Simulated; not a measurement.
# Sc2Cr2Ag4, RPBE: a self-consistent calculation at fixed positions

Program: an electronic-structure code (development build), plane waves with its own PAW datasets. The cell is disordered. It was generated, and needn't be a real material.

## Input

Lengths are in Å, energies in eV and positions fractional. Keys for the starting density, mixing and convergence are left out.

```yaml
crystal:
  lattice:
    - [5.357775, -0.437285, 0.222763]
    - [-0.009577, 6.03531, -0.507905]
    - [-0.597062, -0.62988, 4.449716]
  atoms:
    - { symbol: Sc, position: [0.27328, 0.548817, 0.273563] }
    - { symbol: Sc, position: [0.680136, 0.250462, 0.053923] }
    - { symbol: Cr, position: [0.874052, 0.432329, 0.625293] }
    - { symbol: Cr, position: [0.169247, 0.185252, 0.804673] }
    - { symbol: Ag, position: [0.305989, 0.804749, 0.852039] }
    - { symbol: Ag, position: [0.767982, 0.834989, 0.734022] }
    - { symbol: Ag, position: [0.457849, 0.010676, 0.419571] }
    - { symbol: Ag, position: [0.983615, 0.914192, 0.276815] }
kpoints:
  mp_grid: { grid: [4, 3, 4], shift: [0.0, 0.5, 0.5] }
magnetization:
  spin_polarized: false
scf:
  occupations: { method: methfessel_paxton, width: 0.0965 }
  lower_state_search: "off"
hamiltonian:
  pseudopotentials: { kind: paw }
  xc: rpbe
basis:
  ecutwfc: 420
```

## Result

- Free energy: -41432.7536 eV per cell, -5179.0942 eV per atom (its zero depends on the PAW datasets)
- Energy extrapolated to zero smearing: -41432.7541 eV per cell
- Valence electrons: 126
- k-points at the start of the run: 24
- Spin: not polarised

Electrons near each atom are the smooth valence density's integral over a sphere (radii in Å: Sc 1.40, Cr 1.40, Ag 1.40). The spheres may overlap, only waves up to 11 Å⁻¹ are summed, and the values aren't ionic charges.

| Atom | Electrons |
|---|---|
| Sc 1 | 9.59 |
| Sc 2 | 9.70 |
| Cr 3 | 13.25 |
| Cr 4 | 13.37 |
| Ag 5 | 18.39 |
| Ag 6 | 18.42 |
| Ag 7 | 18.42 |
| Ag 8 | 18.33 |

Long-wave Fourier components of the smooth valence density, as its integral over the cell times exp(-iG·r), in electrons:

| h k l | d, Å | Re | Im |
|---|---|---|---|
| 0 1 0 | 5.874 | 30.4 | 14.9 |
| 1 0 0 | 5.333 | 6.07 | -4.45 |
| 0 0 1 | 4.399 | -6.13 | 13.1 |
| 1 -1 0 | 4.176 | -9.72 | -3.39 |
| 0 1 -1 | 3.986 | 1.11 | 2.78 |
| 1 1 0 | 3.754 | -3.30 | -3.31 |
| 1 0 -1 | 3.576 | 5.50 | -9.80 |
| 1 0 1 | 3.237 | -4.59 | -4.85 |
| 1 1 -1 | 3.223 | -3.75 | 20.2 |
| 0 1 1 | 3.188 | -6.80 | -4.57 |
| 1 -1 1 | 3.164 | -2.00 | 4.72 |
| 0 2 0 | 2.937 | 1.06 | 24.9 |
| 1 -1 -1 | 2.910 | 9.62 | 1.96 |
| 0 2 -1 | 2.751 | -19.6 | 25.2 |

This state isn't known to be the ground state.
